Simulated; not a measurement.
# SnTl2Cl6, PBE: a self-consistent calculation at fixed positions

Program: an electronic-structure code (development build), plane waves with its own PAW datasets. The cell is strained, with displaced atoms. It was generated, and needn't be a real material.

## Input

Lengths are in Å, energies in eV and positions fractional. Keys for the starting density, mixing and convergence are left out.

```yaml
crystal:
  lattice:
    - [0.102998, 4.913692, 5.027651]
    - [5.079966, 0.06993, 5.060719]
    - [5.168339, 5.035132, -0.018443]
  atoms:
    - { symbol: Sn, position: [0.00214, 0.979008, 0.012368] }
    - { symbol: Tl, position: [0.255323, 0.2527, 0.250993] }
    - { symbol: Tl, position: [0.766621, 0.739341, 0.74399] }
    - { symbol: Cl, position: [0.758382, 0.238242, 0.253507] }
    - { symbol: Cl, position: [0.232445, 0.781506, 0.239728] }
    - { symbol: Cl, position: [0.238129, 0.750066, 0.773571] }
    - { symbol: Cl, position: [0.753667, 0.248369, 0.757274] }
    - { symbol: Cl, position: [0.245753, 0.21421, 0.766724] }
    - { symbol: Cl, position: [0.7489, 0.748551, 0.264156] }
kpoints:
  mp_grid: { grid: [3, 3, 3], shift: [0.0, 0.0, 0.0] }
magnetization:
  spin_polarized: false
scf:
  occupations: { method: tetrahedron }
  lower_state_search: "off"
hamiltonian:
  pseudopotentials: { kind: paw }
  xc: pbe
basis:
  ecutwfc: 420
```

## Result

- Free energy: -35398.3983 eV per cell, -3933.1554 eV per atom (its zero depends on the PAW datasets)
- Valence electrons: 82
- k-points at the start of the run: 14
- Spin: not polarised

Electrons near each atom are the smooth valence density's integral over a sphere (radii in Å: Sn 1.40, Tl 1.40, Cl 1.28). The spheres may overlap, only waves up to 11 Å⁻¹ are summed, and the values aren't ionic charges.

| Atom | Electrons |
|---|---|
| Sn 1 | 12.39 |
| Tl 2 | 11.08 |
| Tl 3 | 11.08 |
| Cl 4 | 6.19 |
| Cl 5 | 6.29 |
| Cl 6 | 6.24 |
| Cl 7 | 6.19 |
| Cl 8 | 6.23 |
| Cl 9 | 6.21 |

Long-wave Fourier components of the smooth valence density, as its integral over the cell times exp(-iG·r), in electrons:

| h k l | d, Å | Re | Im |
|---|---|---|---|
| 0 0 1 | 5.886 | 12.6 | -0.96 |
| 1 1 1 | 5.856 | 14.1 | 0.43 |
| 0 1 0 | 5.748 | 13.4 | 1.44 |
| 1 0 0 | 5.697 | 13.9 | -0.11 |
| 0 1 1 | 5.070 | 2.02 | -0.38 |
| 1 1 0 | 5.053 | 2.12 | 0.69 |
| 1 0 1 | 4.937 | 2.05 | -2.21 |
| 1 1 2 | 3.607 | 16.7 | 0.28 |
| 1 2 1 | 3.585 | 16.7 | -0.91 |
| 1 0 -1 | 3.573 | 16.6 | -2.30 |
| 0 1 -1 | 3.550 | 16.7 | 2.15 |
| 2 1 1 | 3.513 | 16.4 | -2.01 |
| 1 -1 0 | 3.471 | 16.3 | -4.55 |
| 0 1 2 | 3.082 | 7.63 | 0.09 |

This state isn't known to be the ground state.
